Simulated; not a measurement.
# Cu2Se2Pb2O2, PBE: a self-consistent calculation at fixed positions

Program: an electronic-structure code (development build), plane waves with its own PAW datasets. The cell is a known structure type with other elements put in, then strained and with its atoms displaced. It was generated, and needn't be a real material.

## Input

Lengths are in Å, energies in eV and positions fractional. Keys for the starting density, mixing and convergence are left out.

```yaml
crystal:
  lattice:
    - [4.35507, -0.015051, 0.005025]
    - [-0.015051, 4.281669, -0.012501]
    - [0.011367, -0.028277, 9.67431]
  atoms:
    - { symbol: Cu, position: [0.749872, 0.262189, 0.491661] }
    - { symbol: Cu, position: [0.259058, 0.75364, 0.512132] }
    - { symbol: Se, position: [0.245753, 0.271386, 0.345036] }
    - { symbol: Se, position: [0.743837, 0.771484, 0.650329] }
    - { symbol: Pb, position: [0.262822, 0.763236, 0.001392] }
    - { symbol: Pb, position: [0.75939, 0.222961, 0.000551] }
    - { symbol: O, position: [0.265224, 0.273325, 0.927618] }
    - { symbol: O, position: [0.728915, 0.756948, 0.065269] }
kpoints:
  mp_grid: { grid: [4, 4, 2], shift: [0.0, 0.0, 0.0] }
magnetization:
  spin_polarized: false
scf:
  occupations: { method: fermi_dirac }
  lower_state_search: "off"
hamiltonian:
  pseudopotentials: { kind: paw }
  xc: pbe
basis:
  ecutwfc: 420
```

## Result

- Free energy: -49131.8623 eV per cell, -6141.4828 eV per atom (its zero depends on the PAW datasets)
- Energy extrapolated to zero smearing: -49131.7576 eV per cell
- Valence electrons: 110
- k-points at the start of the run: 20
- Spin: not polarised

Electrons near each atom are the smooth valence density's integral over a sphere (radii in Å: Cu 1.40, Se 1.40, Pb 1.40, O 0.95). The spheres may overlap, only waves up to 11 Å⁻¹ are summed, and the values aren't ionic charges.

| Atom | Electrons |
|---|---|
| Cu 1 | 18.23 |
| Cu 2 | 18.24 |
| Se 3 | 14.87 |
| Se 4 | 14.91 |
| Pb 5 | 12.18 |
| Pb 6 | 12.18 |
| O 7 | 5.63 |
| O 8 | 5.69 |

Long-wave Fourier components of the smooth valence density, as its integral over the cell times exp(-iG·r), in electrons:

| h k l | d, Å | Re | Im |
|---|---|---|---|
| 0 0 1 | 9.674 | -17.9 | 0.26 |
| 0 0 2 | 4.837 | 52.3 | -1.00 |
| 1 0 0 | 4.355 | -2.49 | 0.00 |
| 0 1 0 | 4.282 | 1.06 | 0.19 |
| 1 0 1 | 3.975 | -14.5 | -0.95 |
| 1 0 -1 | 3.968 | 14.1 | 0.41 |
| 0 1 -1 | 3.924 | 20.7 | -2.48 |
| 0 1 1 | 3.907 | -15.3 | 2.32 |
| 1 0 2 | 3.240 | 22.9 | 2.01 |
| 1 0 -2 | 3.233 | -26.2 | 0.11 |
| 0 0 3 | 3.225 | 11.1 | 1.87 |
| 0 1 -2 | 3.215 | -31.1 | 4.76 |
| 0 1 2 | 3.197 | 33.0 | -2.76 |
| 1 -1 0 | 3.064 | -13.4 | 5.72 |

This state isn't known to be the ground state.
